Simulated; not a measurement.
# F2AgCr, PBE: a self-consistent calculation at fixed positions

Program: an electronic-structure code (development build), plane waves with its own PAW datasets. The cell is a known structure type with other elements put in, at an estimated volume. It was generated, and needn't be a real material.

## Input

Lengths are in Å, energies in eV and positions fractional. Keys for the starting density, mixing and convergence are left out.

```yaml
crystal:
  lattice:
    - [1.51743811, 2.62827966, 0.0]
    - [-1.51743811, 2.62827966, 0.0]
    - [0.0, -1.75218313, 6.26685529]
  atoms:
    - { symbol: F, position: [0.125, 0.125, 0.375] }
    - { symbol: F, position: [0.875, 0.875, 0.625] }
    - { symbol: Ag, position: [0.0, 0.0, 0.0] }
    - { symbol: Cr, position: [0.5, 0.5, 0.5], spin: 3, spin_axis: [1.0, 0.0, 0.0] }
kpoints:
  mp_grid: { grid: [7, 7, 3], shift: [0.0, 0.0, 0.0] }
magnetization:
  noncollinear: true
  spin_orbit: false
  spin_spiral: { q: [0.0, 0.0, 0.0] }
scf:
  occupations: { method: fermi_dirac }
hamiltonian:
  pseudopotentials: { kind: paw }
  xc: pbe
basis:
  ecutwfc: 420
```

## Result

- Free energy: -12582.9475 eV per cell, -3145.7369 eV per atom (its zero depends on the PAW datasets)
- Energy extrapolated to zero smearing: -12582.9184 eV per cell
- Valence electrons: 47
- k-points at the start of the run: 44
- Spin: spinor wavefunctions

Electrons near each atom are the smooth valence density's integral over a sphere (radii in Å: F 0.96, Ag 1.40, Cr 1.40). The spheres may overlap, only waves up to 11 Å⁻¹ are summed, and the values aren't ionic charges. The spin moments are the program's own, under a smooth weight round each atom that overlaps its neighbours', so an atom can show some of a neighbour's spin and they needn't add up to the total. Each is in the spiral's frame at its atom.

| Atom | Electrons | Spin moment (x, y, z), μB |
|---|---|---|
| F 1 | 6.86 | 0.64, 0.00, 0.00 |
| F 2 | 6.86 | 0.64, 0.00, 0.00 |
| Ag 3 | 18.00 | -0.03, 0.00, 0.00 |
| Cr 4 | 14.48 | 3.19, 0.00, 0.00 |

Long-wave Fourier components of the smooth valence density, as its integral over the cell times exp(-iG·r), in electrons:

| h k l | d, Å | Re | Im |
|---|---|---|---|
| 0 0 1 | 6.267 | -4.53 | 0.00 |
| 0 0 2 | 3.133 | 22.8 | 0.00 |
| 0 1 0 | 2.603 | 9.76 | 0.00 |
| 1 0 0 | 2.603 | 9.76 | 0.00 |
| 1 1 -1 | 2.603 | 9.76 | 0.00 |
| 1 1 0 | 2.531 | 19.3 | 0.00 |
| 0 1 -1 | 2.531 | 19.3 | 0.00 |
| 1 0 -1 | 2.531 | 19.3 | 0.00 |
| 0 1 1 | 2.294 | 8.54 | 0.00 |
| 1 0 1 | 2.294 | 8.54 | 0.00 |
| 1 1 -2 | 2.294 | 8.54 | 0.00 |
| 0 1 -2 | 2.154 | -4.14 | 0.00 |
| 1 1 1 | 2.154 | -4.14 | 0.00 |
| 1 0 -2 | 2.154 | -4.14 | 0.00 |

This state isn't known to be the ground state.
